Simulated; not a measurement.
# InPd2Er, LDA: a self-consistent calculation at fixed positions

Program: an electronic-structure code (development build), plane waves with its own PAW datasets. The cell is a slab in vacuum. It was generated, and needn't be a real material.

## Input

Lengths are in Å, energies in eV and positions fractional. Keys for the starting density, mixing and convergence are left out.

```yaml
crystal:
  lattice:
    - [4.629456, 0.0, 0.0]
    - [2.261906, 3.966334, 0.0]
    - [0.0, 0.0, 16.705409]
  atoms:
    - { symbol: In, position: [0.117933, 0.214111, 0.109646] }
    - { symbol: Pd, position: [0.534308, 0.439881, 0.143861] }
    - { symbol: Pd, position: [0.803875, 0.792101, 0.017037] }
    - { symbol: Er, position: [0.84083, 0.7627, 0.223862] }
kpoints:
  mp_grid: { grid: [5, 5, 1], shift: [0.0, 0.0, 0.0] }
magnetization:
  spin_polarized: false
scf:
  occupations: { method: fermi_dirac, width: 0.0134 }
  lower_state_search: "off"
hamiltonian:
  pseudopotentials: { kind: paw }
  xc: lda
basis:
  ecutwfc: 420
```

## Result

- Free energy: -31005.8022 eV per cell, -7751.4506 eV per atom (its zero depends on the PAW datasets)
- Energy extrapolated to zero smearing: -31005.7779 eV per cell
- Valence electrons: 71
- k-points at the start of the run: 13
- Spin: not polarised

Electrons near each atom are the smooth valence density's integral over a sphere (radii in Å: In 1.40, Pd 1.40, Er 1.40). The spheres may overlap, only waves up to 11 Å⁻¹ are summed, and the values aren't ionic charges.

| Atom | Electrons |
|---|---|
| In 1 | 11.61 |
| Pd 2 | 17.35 |
| Pd 3 | 16.97 |
| Er 4 | 20.00 |

Long-wave Fourier components of the smooth valence density, as its integral over the cell times exp(-iG·r), in electrons:

| h k l | d, Å | Re | Im |
|---|---|---|---|
| 0 0 1 | 16.705 | 42.1 | -45.2 |
| 0 0 2 | 8.353 | -4.54 | -38.6 |
| 0 0 3 | 5.569 | -13.7 | -4.31 |
| 0 0 4 | 4.176 | 5.22 | 7.71 |
| 1 0 0 | 4.021 | 6.91 | 24.2 |
| 1 1 0 | 3.975 | -15.6 | 12.3 |
| 0 1 0 | 3.966 | -6.02 | 16.0 |
| 1 0 1 | 3.910 | 16.7 | 9.30 |
| 1 0 -1 | 3.910 | -10.8 | 15.4 |
| 1 1 1 | 3.867 | -1.01 | 11.1 |
| 1 1 -1 | 3.867 | -16.0 | -1.79 |
| 0 1 1 | 3.859 | 5.55 | 13.0 |
| 0 1 -1 | 3.859 | -10.7 | -1.15 |
| 1 0 2 | 3.623 | 4.54 | -0.05 |

This state isn't known to be the ground state.
